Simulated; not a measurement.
# Li2Mn4O8, r2SCAN: a self-consistent calculation at fixed positions

Program: an electronic-structure code (development build), plane waves with its own PAW datasets. The cell matches entry 1514016 of the Crystallography Open Database, at 1.022 times its volume per atom.

## Input

Lengths are in Å, energies in eV and positions fractional. Keys for the starting density, mixing and convergence are left out.

```yaml
crystal:
  lattice:
    - [0.0, 4.15381651, 4.15381651]
    - [4.15381651, 0.0, 4.15381651]
    - [4.15381651, 4.15381651, 0.0]
  atoms:
    - { symbol: Li, position: [0.125, 0.125, 0.125] }
    - { symbol: Li, position: [0.875, 0.875, 0.875] }
    - { symbol: Mn, position: [0.5, 0.5, 0.5] }
    - { symbol: Mn, position: [0.0, 0.5, 0.5] }
    - { symbol: Mn, position: [0.5, 0.5, 0.0] }
    - { symbol: Mn, position: [0.5, 0.0, 0.5] }
    - { symbol: O, position: [0.263, 0.263, 0.263] }
    - { symbol: O, position: [0.289, 0.737, 0.737] }
    - { symbol: O, position: [0.263, 0.263, 0.711] }
    - { symbol: O, position: [0.737, 0.289, 0.737] }
    - { symbol: O, position: [0.711, 0.263, 0.263] }
    - { symbol: O, position: [0.737, 0.737, 0.737] }
    - { symbol: O, position: [0.263, 0.711, 0.263] }
    - { symbol: O, position: [0.737, 0.737, 0.289] }
kpoints:
  mp_grid: { grid: [4, 4, 4], shift: [0.0, 0.0, 0.0] }
magnetization:
  spin_polarized: false
scf:
  occupations: { method: fermi_dirac, width: 0.014 }
  lower_state_search: "off"
hamiltonian:
  pseudopotentials: { kind: paw }
  xc: r2scan
basis:
  ecutwfc: 500
```

## Result

- Free energy: -20575.5723 eV per cell, -1469.6837 eV per atom (its zero depends on the PAW datasets)
- Energy extrapolated to zero smearing: -20575.5567 eV per cell
- Valence electrons: 114
- k-points at the start of the run: 8
- Spin: not polarised

Electrons near each atom are the smooth valence density's integral over a sphere (radii in Å: Li 1.40, Mn 1.40, O 0.95). The spheres may overlap, only waves up to 11 Å⁻¹ are summed, and the values aren't ionic charges.

| Atom | Electrons |
|---|---|
| Li 1 | 3.39 |
| Li 2 | 3.39 |
| Mn 3 | 15.28 |
| Mn 4 | 15.28 |
| Mn 5 | 15.28 |
| Mn 6 | 15.28 |
| O 7 | 5.70 |
| O 8 | 5.70 |
| O 9 | 5.70 |
| O 10 | 5.70 |
| O 11 | 5.70 |
| O 12 | 5.70 |
| O 13 | 5.70 |
| O 14 | 5.70 |

Long-wave Fourier components of the smooth valence density, as its integral over the cell times exp(-iG·r), in electrons:

| h k l | d, Å | Re | Im |
|---|---|---|---|
| 0 0 1 | 4.796 | -27.1 | 0.00 |
| 0 1 0 | 4.796 | -27.1 | 0.00 |
| 1 0 0 | 4.796 | -27.1 | 0.00 |
| 1 1 1 | 4.796 | 27.1 | 0.00 |
| 0 1 -1 | 2.937 | 4.65 | 0.00 |
| 1 0 -1 | 2.937 | 4.65 | 0.00 |
| 1 1 2 | 2.937 | -4.65 | 0.00 |
| 1 2 1 | 2.937 | -4.65 | 0.00 |
| 1 -1 0 | 2.937 | 4.65 | 0.00 |
| 2 1 1 | 2.937 | -4.65 | 0.00 |
| 0 1 2 | 2.505 | -19.3 | 0.00 |
| 0 2 1 | 2.505 | -19.3 | 0.00 |
| 1 0 2 | 2.505 | -19.3 | 0.00 |
| 1 1 -1 | 2.505 | 19.3 | 0.00 |

This state isn't known to be the ground state.
